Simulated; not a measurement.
# C2SeH2, PBE: a self-consistent calculation at fixed positions

Program: an electronic-structure code (development build), plane waves with its own PAW datasets. The system is an isolated atom, molecule or cluster in a periodic box.

## Input

Lengths are in Å, energies in eV and positions fractional. Keys for the starting density, mixing and convergence are left out.

```yaml
crystal:
  lattice:
    - [10.757736, 0.0, 0.0]
    - [0.0, 11.017306, 0.0]
    - [0.0, 0.0, 9.803081]
  atoms:
    - { symbol: C, position: [0.472936475, 0.426673673, 0.514358529] }
    - { symbol: C, position: [0.526033308, 0.510637272, 0.467574509] }
    - { symbol: Se, position: [0.627165556, 0.635949603, 0.40914226] }
    - { symbol: H, position: [0.507961885, 0.364050397, 0.59085774] }
    - { symbol: H, position: [0.372834444, 0.392462753, 0.472599963] }
kpoints:
  mp_grid: { grid: [1, 1, 1], shift: [0.0, 0.0, 0.0] }
magnetization:
  spin_polarized: false
scf:
  occupations: { method: fermi_dirac }
  lower_state_search: "off"
hamiltonian:
  pseudopotentials: { kind: paw }
  xc: pbe
basis:
  ecutwfc: 420
```

## Result

- Free energy: -5999.4514 eV per cell, -1199.8903 eV per atom (its zero depends on the PAW datasets)
- Energy extrapolated to zero smearing: -5999.4513 eV per cell
- Valence electrons: 26
- k-points at the start of the run: 1
- Spin: not polarised

Electrons near each atom are the smooth valence density's integral over a sphere (radii in Å: C 1.06, Se 1.40, H 0.66). The spheres may overlap, only waves up to 11 Å⁻¹ are summed, and the values aren't ionic charges.

| Atom | Electrons |
|---|---|
| C 1 | 4.82 |
| C 2 | 4.40 |
| Se 3 | 15.04 |
| H 4 | 0.83 |
| H 5 | 0.70 |

Long-wave Fourier components of the smooth valence density, as its integral over the cell times exp(-iG·r), in electrons:

| h k l | d, Å | Re | Im |
|---|---|---|---|
| 0 1 0 | 11.017 | -18.8 | 9.03 |
| 1 0 0 | 10.758 | -19.9 | 10.5 |
| 0 0 1 | 9.803 | -22.1 | -8.40 |
| 1 1 0 | 7.697 | 6.09 | -12.2 |
| 1 -1 0 | 7.697 | 23.5 | -1.16 |
| 0 1 1 | 7.324 | 22.6 | -1.44 |
| 0 1 -1 | 7.324 | 9.74 | -12.5 |
| 1 0 1 | 7.246 | 23.0 | -2.69 |
| 1 0 -1 | 7.246 | 11.3 | -14.0 |
| 1 1 1 | 6.054 | -14.0 | 9.92 |
| 1 1 -1 | 6.054 | 2.53 | 9.03 |
| 1 -1 1 | 6.054 | -19.3 | -6.85 |
| 1 -1 -1 | 6.054 | -20.7 | 9.03 |
| 0 2 0 | 5.509 | 3.63 | -10.1 |

This state isn't known to be the ground state.
